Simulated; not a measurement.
# CGeH4, a composed functional: a self-consistent calculation at fixed positions

Program: an electronic-structure code (development build), plane waves with its own PAW datasets. The system is an isolated atom, molecule or cluster in a periodic box.

## Input

Lengths are in Å, energies in eV and positions fractional. Keys for the starting density, mixing and convergence are left out.

```yaml
crystal:
  lattice:
    - [12.080317, 0.0, 0.0]
    - [0.0, 12.286575, 0.0]
    - [0.0, 0.0, 10.409011]
  atoms:
    - { symbol: C, position: [0.551693572, 0.579721906, 0.555507895], spin: 1.0 }
    - { symbol: Ge, position: [0.479990428, 0.433494789, 0.52743392], spin: 1.0 }
    - { symbol: H, position: [0.491044466, 0.640137897, 0.528806653], spin: 0.0 }
    - { symbol: H, position: [0.618459562, 0.587087243, 0.49666647], spin: 0.0 }
    - { symbol: H, position: [0.563787898, 0.359862103, 0.455457866], spin: 0.0 }
    - { symbol: H, position: [0.381540438, 0.446686717, 0.444492105], spin: 0.0 }
kpoints:
  mp_grid: { grid: [1, 1, 1], shift: [0, 0, 0] }
magnetization:
  spin_polarized: true
scf:
  occupations: { method: gaussian, width: 0.0881 }
hamiltonian:
  pseudopotentials: { kind: paw }
  xc: { exchange: pbesol, correlation: pbesol, exx: { coeff: 0.397 } }
basis:
  ecutwfc: 420
```

## Result

- Free energy: -4581.9389 eV per cell, -763.6565 eV per atom (its zero depends on the PAW datasets)
- Valence electrons: 22
- k-points at the start of the run: 1
- Spin: collinear
- Total spin moment of the cell: about 0.0 μB

Electrons near each atom are the smooth valence density's integral over a sphere (radii in Å: C 1.06, Ge 1.40, H 0.66). The spheres may overlap, only waves up to 11 Å⁻¹ are summed, and the values aren't ionic charges. The spin moments are the program's own, from other spheres that don't overlap.

| Atom | Electrons | Spin moment, μB |
|---|---|---|
| C 1 | 4.09 | 0.13 |
| Ge 2 | 13.28 | -0.04 |
| H 3 | 0.88 | 0.00 |
| H 4 | 0.96 | 0.00 |
| H 5 | 0.67 | -0.01 |
| H 6 | 0.71 | -0.01 |

Long-wave Fourier components of the smooth valence density, as its integral over the cell times exp(-iG·r), in electrons:

| h k l | d, Å | Re | Im |
|---|---|---|---|
| 0 1 0 | 12.287 | -18.8 | -3.48 |
| 1 0 0 | 12.080 | -20.5 | -0.11 |
| 0 0 1 | 10.409 | -20.5 | 3.22 |
| 1 1 0 | 8.614 | 16.0 | 3.74 |
| 1 -1 0 | 8.614 | 19.0 | -3.12 |
| 0 1 1 | 7.942 | 17.4 | 0.56 |
| 0 1 -1 | 7.942 | 17.8 | 6.18 |
| 1 0 1 | 7.886 | 18.9 | -2.98 |
| 1 0 -1 | 7.886 | 19.4 | 3.28 |
| 1 1 1 | 6.636 | -14.7 | -1.23 |
| 1 1 -1 | 6.636 | -15.4 | -6.08 |
| 1 -1 1 | 6.636 | -17.6 | 6.05 |
| 1 -1 -1 | 6.636 | -17.9 | -0.06 |
| 0 2 0 | 6.143 | 11.1 | 6.11 |

This state isn't known to be the ground state.
